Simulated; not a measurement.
# Cl2Gd2S, a composed functional: a self-consistent calculation at fixed positions

Program: an electronic-structure code (development build), plane waves with its own PAW datasets. The cell is a known structure type with other elements put in, at an estimated volume. It was generated, and needn't be a real material.

## Input

Lengths are in Å, energies in eV and positions fractional. Keys for the starting density, mixing and convergence are left out.

```yaml
crystal:
  lattice:
    - [2.13062543, 3.69034747, 0.0]
    - [-2.13062543, 3.69034747, 0.0]
    - [0.0, 0.0, 7.37392281]
  atoms:
    - { symbol: Cl, position: [0.3333, 0.3334, 0.372], spin: 0.0 }
    - { symbol: Cl, position: [0.6667, 0.6666, 0.628], spin: 0.0 }
    - { symbol: Gd, position: [0.6667, 0.6666, 0.268], spin: 7.0 }
    - { symbol: Gd, position: [0.3333, 0.3334, 0.732], spin: -7.0 }
    - { symbol: S, position: [0.0, 0.0, 0.0], spin: 0.0 }
kpoints:
  mp_grid: { grid: [5, 5, 3], shift: [0, 0, 0] }
magnetization:
  spin_polarized: true
scf:
  occupations: { method: gaussian, width: 0.1367 }
hamiltonian:
  pseudopotentials: { kind: paw }
  xc:
    exchange: pbe
    correlation: pbe
    exx: { coeff: 0.421, omega: 0.216 }
basis:
  ecutwfc: 420
```

## Result

- Free energy: -21745.7779 eV per cell, -4349.1556 eV per atom (its zero depends on the PAW datasets)
- Energy extrapolated to zero smearing: -21745.7752 eV per cell
- Valence electrons: 56
- k-points at the start of the run: 24
- Spin: collinear
- Total spin moment of the cell: about 0.0 μB

Electrons near each atom are the smooth valence density's integral over a sphere (radii in Å: Cl 1.28, Gd 1.40, S 1.32). The spheres may overlap, only waves up to 11 Å⁻¹ are summed, and the values aren't ionic charges. The spin moments are the program's own, from other spheres that don't overlap.

| Atom | Electrons | Spin moment, μB |
|---|---|---|
| Cl 1 | 6.52 | 0.03 |
| Cl 2 | 6.52 | -0.03 |
| Gd 3 | 15.74 | 7.19 |
| Gd 4 | 15.74 | -7.19 |
| S 5 | 5.27 | 0.00 |

Long-wave Fourier components of the smooth valence density, as its integral over the cell times exp(-iG·r), in electrons:

| h k l | d, Å | Re | Im |
|---|---|---|---|
| 0 0 1 | 7.374 | -6.93 | 0.00 |
| 0 1 0 | 3.690 | -12.8 | 0.00 |
| 1 0 0 | 3.690 | -12.8 | 0.00 |
| 1 1 0 | 3.690 | -12.8 | 0.00 |
| 0 0 2 | 3.687 | -20.3 | 0.00 |
| 0 1 1 | 3.300 | 21.4 | 0.00 |
| 0 1 -1 | 3.300 | -7.21 | 0.00 |
| 1 0 1 | 3.300 | 21.4 | 0.00 |
| 1 0 -1 | 3.300 | -7.22 | 0.00 |
| 1 1 1 | 3.300 | -7.22 | 0.00 |
| 1 1 -1 | 3.300 | 21.4 | 0.00 |
| 0 1 2 | 2.608 | 12.2 | 0.00 |
| 0 1 -2 | 2.608 | 9.71 | 0.00 |
| 1 0 2 | 2.608 | 12.2 | 0.00 |

This state isn't known to be the ground state.
